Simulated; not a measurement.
# Cl2N2Zr2, PBE: a self-consistent calculation at fixed positions

Program: an electronic-structure code (development build), plane waves with its own PAW datasets. The cell is disordered. It was generated, and needn't be a real material.

## Input

Lengths are in Å, energies in eV and positions fractional. Keys for the starting density, mixing and convergence are left out.

```yaml
crystal:
  lattice:
    - [4.811279, 1.207547, -0.658904]
    - [-0.874344, 5.215002, 0.142409]
    - [-0.450149, 1.366364, 4.494166]
  atoms:
    - { symbol: Cl, position: [0.849536, 0.706401, 0.741255] }
    - { symbol: Cl, position: [0.847792, 0.300505, 0.5285] }
    - { symbol: "N", position: [0.183957, 0.524426, 0.520403] }
    - { symbol: "N", position: [0.467598, 0.045998, 0.793897] }
    - { symbol: Zr, position: [0.014601, 0.020456, 0.152186] }
    - { symbol: Zr, position: [0.407282, 0.525316, 0.049276] }
kpoints:
  mp_grid: { grid: [4, 4, 4], shift: [0.5, 0.5, 0.5] }
magnetization:
  spin_polarized: false
scf:
  occupations: { method: fermi_dirac }
  lower_state_search: "off"
hamiltonian:
  pseudopotentials: { kind: paw }
  xc: pbe
basis:
  ecutwfc: 420
```

## Result

- Free energy: -11290.5213 eV per cell, -1881.7536 eV per atom (its zero depends on the PAW datasets)
- Energy extrapolated to zero smearing: -11290.4229 eV per cell
- Valence electrons: 48
- k-points at the start of the run: 32
- Spin: not polarised

Electrons near each atom are the smooth valence density's integral over a sphere (radii in Å: Cl 1.28, N 1.02, Zr 1.40). The spheres may overlap, only waves up to 11 Å⁻¹ are summed, and the values aren't ionic charges.

| Atom | Electrons |
|---|---|
| Cl 1 | 6.22 |
| Cl 2 | 6.25 |
| N 3 | 4.47 |
| N 4 | 4.30 |
| Zr 5 | 9.66 |
| Zr 6 | 9.67 |

Long-wave Fourier components of the smooth valence density, as the integral over the cell of the density times exp(-iG·r), in electrons:

| h k l | d, Å | Re | Im |
|---|---|---|---|
| 0 1 0 | 4.955 | -3.18 | -0.21 |
| 1 0 0 | 4.906 | 5.00 | -1.89 |
| 0 0 1 | 4.385 | 4.28 | 1.39 |
| 0 1 1 | 4.042 | 0.63 | 1.66 |
| 1 1 0 | 3.743 | 7.12 | 3.57 |
| 1 0 -1 | 3.613 | -1.97 | -0.05 |
| 1 -1 0 | 3.276 | 4.66 | 4.02 |
| 1 -1 -1 | 3.216 | 6.95 | 7.78 |
| 1 1 1 | 3.031 | 4.72 | -11.5 |
| 1 0 1 | 3.008 | -9.32 | -7.47 |
| 0 1 -1 | 2.837 | 5.07 | 3.82 |
| 1 1 -1 | 2.692 | 7.03 | 11.6 |
| 0 2 1 | 2.566 | 8.47 | -8.30 |
| 0 2 0 | 2.478 | 9.34 | -4.73 |

This state isn't known to be the ground state.
